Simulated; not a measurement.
# Y2O2Cl2, a composed functional: a self-consistent calculation at fixed positions

Program: an electronic-structure code (development build), plane waves with its own PAW datasets. The cell is strained, with displaced atoms. It was generated, and needn't be a real material.

## Input

Lengths are in Å, energies in eV and positions fractional. Keys for the starting density, mixing and convergence are left out.

```yaml
crystal:
  lattice:
    - [3.828619, 0.05017, 0.006083]
    - [0.05017, 3.778869, 0.000951]
    - [0.010282, 0.001607, 6.631311]
  atoms:
    - { symbol: "Y", position: [0.046611, 0.468158, 0.172036] }
    - { symbol: "Y", position: [0.473349, 0.979192, 0.832096] }
    - { symbol: O, position: [0.033777, 0.977961, 0.987326] }
    - { symbol: O, position: [0.535547, 0.538538, 0.978137] }
    - { symbol: Cl, position: [0.041361, 0.514084, 0.63817] }
    - { symbol: Cl, position: [0.515222, 0.994897, 0.366388] }
kpoints:
  mp_grid: { grid: [3, 3, 2], shift: [0, 0, 0] }
magnetization:
  spin_polarized: false
scf:
  occupations: { method: gaussian, width: 0.0193 }
hamiltonian:
  pseudopotentials: { kind: paw }
  xc: { exchange: pbesol, correlation: pbesol, exx: { coeff: 0.446 } }
basis:
  ecutwfc: 420
```

## Result

The hybrid ran on the mesh above. Its free energy and density were then corrected to a 5×5×3 mesh, by adding the change that a PBEsol run showed between the two meshes.

- Free energy: -10938.7094 eV per cell, -1823.1182 eV per atom (its zero depends on the PAW datasets)
- Valence electrons: 48
- k-points at the start of the run: 10
- Spin: not polarised

Electrons near each atom are the smooth valence density's integral over a sphere (radii in Å: Y 1.40, O 0.95, Cl 1.28). The spheres may overlap, only waves up to 11 Å⁻¹ are summed, and the values aren't ionic charges.

| Atom | Electrons |
|---|---|
| Y 1 | 8.84 |
| Y 2 | 9.41 |
| O 3 | 5.89 |
| O 4 | 5.89 |
| Cl 5 | 6.33 |
| Cl 6 | 6.30 |

Long-wave Fourier components of the smooth valence density, as the integral over the cell of the density times exp(-iG·r), in electrons:

| h k l | d, Å | Re | Im |
|---|---|---|---|
| 0 0 1 | 6.631 | 12.2 | 1.36 |
| 1 0 0 | 3.828 | -0.37 | -3.74 |
| 0 1 0 | 3.778 | 0.23 | 2.07 |
| 1 0 1 | 3.320 | 0.33 | -4.99 |
| 0 0 2 | 3.316 | 2.32 | 2.31 |
| 1 0 -1 | 3.311 | -0.45 | 3.37 |
| 0 1 1 | 3.283 | -1.79 | 4.99 |
| 0 1 -1 | 3.282 | 2.29 | -2.28 |
| 1 1 0 | 2.725 | -6.84 | -1.97 |
| 1 -1 0 | 2.654 | -6.01 | 1.45 |
| 1 1 1 | 2.523 | 8.13 | -2.21 |
| 1 1 -1 | 2.518 | 5.88 | -4.29 |
| 1 0 2 | 2.510 | -1.50 | -11.3 |
| 1 0 -2 | 2.502 | 1.35 | 13.5 |

This state isn't known to be the ground state.
